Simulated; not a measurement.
# MgIn2O6, a composed functional: a self-consistent calculation at fixed positions

Program: an electronic-structure code (development build), plane waves with its own PAW datasets. The cell is a crystal's, with a point defect. It was generated, and needn't be a real material.

## Input

Lengths are in Å, energies in eV and positions fractional. Keys for the starting density, mixing and convergence are left out.

```yaml
crystal:
  lattice:
    - [5.512926, 0.036553, 0.001875]
    - [2.721507, -5.202169, 0.014685]
    - [-0.001892, 0.014505, -5.574822]
  atoms:
    - { symbol: Mg, position: [0.543522, 0.852782, 0.4789] }
    - { symbol: In, position: [0.052064, 0.884622, 0.984679] }
    - { symbol: In, position: [0.95813, 0.130526, 0.519846] }
    - { symbol: O, position: [0.224133, 0.019841, 0.75074] }
    - { symbol: O, position: [0.753187, 0.974648, 0.220601] }
    - { symbol: O, position: [0.748503, 0.990981, 0.716759] }
    - { symbol: O, position: [0.247033, 0.963513, 0.218494] }
    - { symbol: O, position: [0.198468, 0.527899, 0.974907] }
    - { symbol: O, position: [0.782936, 0.481353, 0.482091] }
kpoints:
  mp_grid: { grid: [4, 4, 3], shift: [0.0, 0.5, 0.5] }
magnetization:
  spin_polarized: false
scf:
  occupations: { method: fermi_dirac }
  lower_state_search: "off"
hamiltonian:
  pseudopotentials: { kind: paw }
  xc: { exchange: { rpbe: 0.74, slater: 0.26 }, correlation: pbe }
basis:
  ecutwfc: 420
```

## Result

- Free energy: -16391.8200 eV per cell, -1821.3133 eV per atom (its zero depends on the PAW datasets)
- Energy extrapolated to zero smearing: -16391.5422 eV per cell
- Valence electrons: 72
- k-points at the start of the run: 24
- Spin: not polarised

Electrons near each atom are the smooth valence density's integral over a sphere (radii in Å: Mg 1.40, In 1.40, O 0.95). The spheres may overlap, only waves up to 11 Å⁻¹ are summed, and the values aren't ionic charges.

| Atom | Electrons |
|---|---|
| Mg 1 | 9.40 |
| In 2 | 12.56 |
| In 3 | 12.43 |
| O 4 | 5.73 |
| O 5 | 5.49 |
| O 6 | 5.56 |
| O 7 | 5.64 |
| O 8 | 5.40 |
| O 9 | 5.61 |

Long-wave Fourier components of the smooth valence density, as its integral over the cell times exp(-iG·r), in electrons:

| h k l | d, Å | Re | Im |
|---|---|---|---|
| 0 0 1 | 5.575 | -7.53 | 1.52 |
| 0 1 0 | 5.220 | 30.8 | 8.10 |
| 1 0 0 | 4.902 | 15.1 | 1.90 |
| 1 1 0 | 4.848 | 10.2 | -6.47 |
| 0 1 -1 | 3.820 | -6.13 | 6.99 |
| 0 1 1 | 3.800 | 0.13 | 8.67 |
| 1 0 1 | 3.684 | 9.25 | -14.2 |
| 1 0 -1 | 3.678 | 6.05 | -21.2 |
| 1 1 -1 | 3.664 | 8.00 | 19.4 |
| 1 1 1 | 3.653 | 4.99 | 22.8 |
| 1 -1 0 | 2.961 | 2.54 | 6.32 |
| 1 2 0 | 2.925 | 4.36 | -7.33 |
| 0 0 2 | 2.787 | 12.3 | -1.23 |
| 2 1 0 | 2.756 | 11.1 | -1.17 |

This state isn't known to be the ground state.
